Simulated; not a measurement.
# Sr2ZnN2, r2SCAN: a self-consistent calculation at fixed positions

Program: an electronic-structure code (development build), plane waves with its own PAW datasets. The cell is strained, with displaced atoms. It was generated, and needn't be a real material.

## Input

Lengths are in Å, energies in eV and positions fractional. Keys for the starting density, mixing and convergence are left out.

```yaml
crystal:
  lattice:
    - [0.009927, 3.916969, 0.026393]
    - [3.849156, 0.009927, 0.021263]
    - [1.893885, 1.91919, -6.541772]
  atoms:
    - { symbol: Sr, position: [0.338477, 0.331802, 0.319844] }
    - { symbol: Sr, position: [0.66499, 0.666628, 0.678507] }
    - { symbol: Zn, position: [0.999867, 0.006281, 0.992562] }
    - { symbol: "N", position: [0.14946, 0.137516, 0.705691] }
    - { symbol: "N", position: [0.851321, 0.846448, 0.286946] }
kpoints:
  mp_grid: { grid: [5, 5, 3], shift: [0.0, 0.5, 0.5] }
magnetization:
  spin_polarized: false
scf:
  occupations: { method: fermi_dirac }
  lower_state_search: "off"
hamiltonian:
  pseudopotentials: { kind: paw }
  xc: r2scan
basis:
  ecutwfc: 500
```

## Result

- Free energy: -11208.9992 eV per cell, -2241.7998 eV per atom (its zero depends on the PAW datasets)
- Energy extrapolated to zero smearing: -11208.9990 eV per cell
- Valence electrons: 42
- k-points at the start of the run: 38
- Spin: not polarised

Electrons near each atom are the smooth valence density's integral over a sphere (radii in Å: Sr 1.40, Zn 1.40, N 1.02). The spheres may overlap, only waves up to 11 Å⁻¹ are summed, and the values aren't ionic charges.

| Atom | Electrons |
|---|---|
| Sr 1 | 8.08 |
| Sr 2 | 8.07 |
| Zn 3 | 11.72 |
| N 4 | 4.75 |
| N 5 | 4.71 |

Long-wave Fourier components of the smooth valence density, as the integral over the cell of the density times exp(-iG·r), in electrons:

| h k l | d, Å | Re | Im |
|---|---|---|---|
| 0 0 1 | 6.565 | 1.40 | 0.40 |
| 1 0 0 | 3.767 | 8.27 | 0.06 |
| 1 0 1 | 3.740 | 8.20 | 0.59 |
| 0 1 0 | 3.704 | 8.63 | -0.15 |
| 0 1 1 | 3.683 | 7.77 | 0.38 |
| 0 0 2 | 3.282 | -4.69 | 0.43 |
| 1 0 -1 | 2.938 | 10.9 | -0.36 |
| 0 1 -1 | 2.906 | 10.9 | -0.88 |
| 1 0 2 | 2.899 | 10.9 | 0.50 |
| 0 1 2 | 2.875 | 10.8 | -0.02 |
| 1 1 1 | 2.752 | 22.7 | 0.52 |
| 1 -1 0 | 2.738 | 22.6 | -0.15 |
| 1 1 0 | 2.554 | 2.28 | -0.36 |
| 1 -1 -1 | 2.529 | 2.90 | 0.13 |

This state isn't known to be the ground state.
